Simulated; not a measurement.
# ZrB, a composed functional: a self-consistent calculation at fixed positions

Program: an electronic-structure code (development build), plane waves with its own PAW datasets. The cell is a known structure type with other elements put in, at an estimated volume. It was generated, and needn't be a real material.

## Input

Lengths are in Å, energies in eV and positions fractional. Keys for the starting density, mixing and convergence are left out.

```yaml
crystal:
  lattice:
    - [2.969049, 0.0, 0.0]
    - [0.0, 2.969049, 0.0]
    - [0.0, 0.0, 2.969049]
  atoms:
    - { symbol: Zr, position: [0.5, 0.5, 0.5] }
    - { symbol: B, position: [0.0, 0.0, 0.0] }
kpoints:
  mp_grid: { grid: [4, 4, 4], shift: [0, 0, 0] }
magnetization:
  spin_polarized: false
scf:
  occupations: { method: gaussian, width: 0.0708 }
hamiltonian:
  pseudopotentials: { kind: paw }
  xc:
    exchange: pbe
    correlation: pbe
    exx: { coeff: 0.443, omega: 0.227 }
basis:
  ecutwfc: 420
```

## Result

The hybrid ran on the mesh above. Its free energy and density were then corrected to a 6×6×6 mesh, by adding the change that a PBE run showed between the two meshes.

- Free energy: -4343.4866 eV per cell, -2171.7433 eV per atom (its zero depends on the PAW datasets)
- Valence electrons: 15
- k-points at the start of the run: 10
- Spin: not polarised

Electrons near each atom are the smooth valence density's integral over a sphere (radii in Å: Zr 1.40, B 1.15). The spheres may overlap, only waves up to 11 Å⁻¹ are summed, and the values aren't ionic charges.

| Atom | Electrons |
|---|---|
| Zr 1 | 10.33 |
| B 2 | 2.68 |

Long-wave Fourier components of the smooth valence density, as its integral over the cell times exp(-iG·r), in electrons:

| h k l | d, Å | Re | Im |
|---|---|---|---|
| 0 0 1 | 2.969 | -4.51 | 0.00 |
| 0 1 0 | 2.969 | -4.51 | 0.00 |
| 1 0 0 | 2.969 | -4.51 | 0.00 |
| 0 1 1 | 2.099 | 3.94 | 0.00 |
| 0 1 -1 | 2.099 | 3.94 | 0.00 |
| 1 0 1 | 2.099 | 3.94 | 0.00 |
| 1 0 -1 | 2.099 | 3.94 | 0.00 |
| 1 1 0 | 2.099 | 3.94 | 0.00 |
| 1 -1 0 | 2.099 | 3.94 | 0.00 |
| 1 1 1 | 1.714 | -2.07 | 0.00 |
| 1 1 -1 | 1.714 | -2.07 | 0.00 |
| 1 -1 1 | 1.714 | -2.07 | 0.00 |
| 1 -1 -1 | 1.714 | -2.07 | 0.00 |
| 0 0 2 | 1.484 | 1.45 | 0.00 |

This state isn't known to be the ground state.
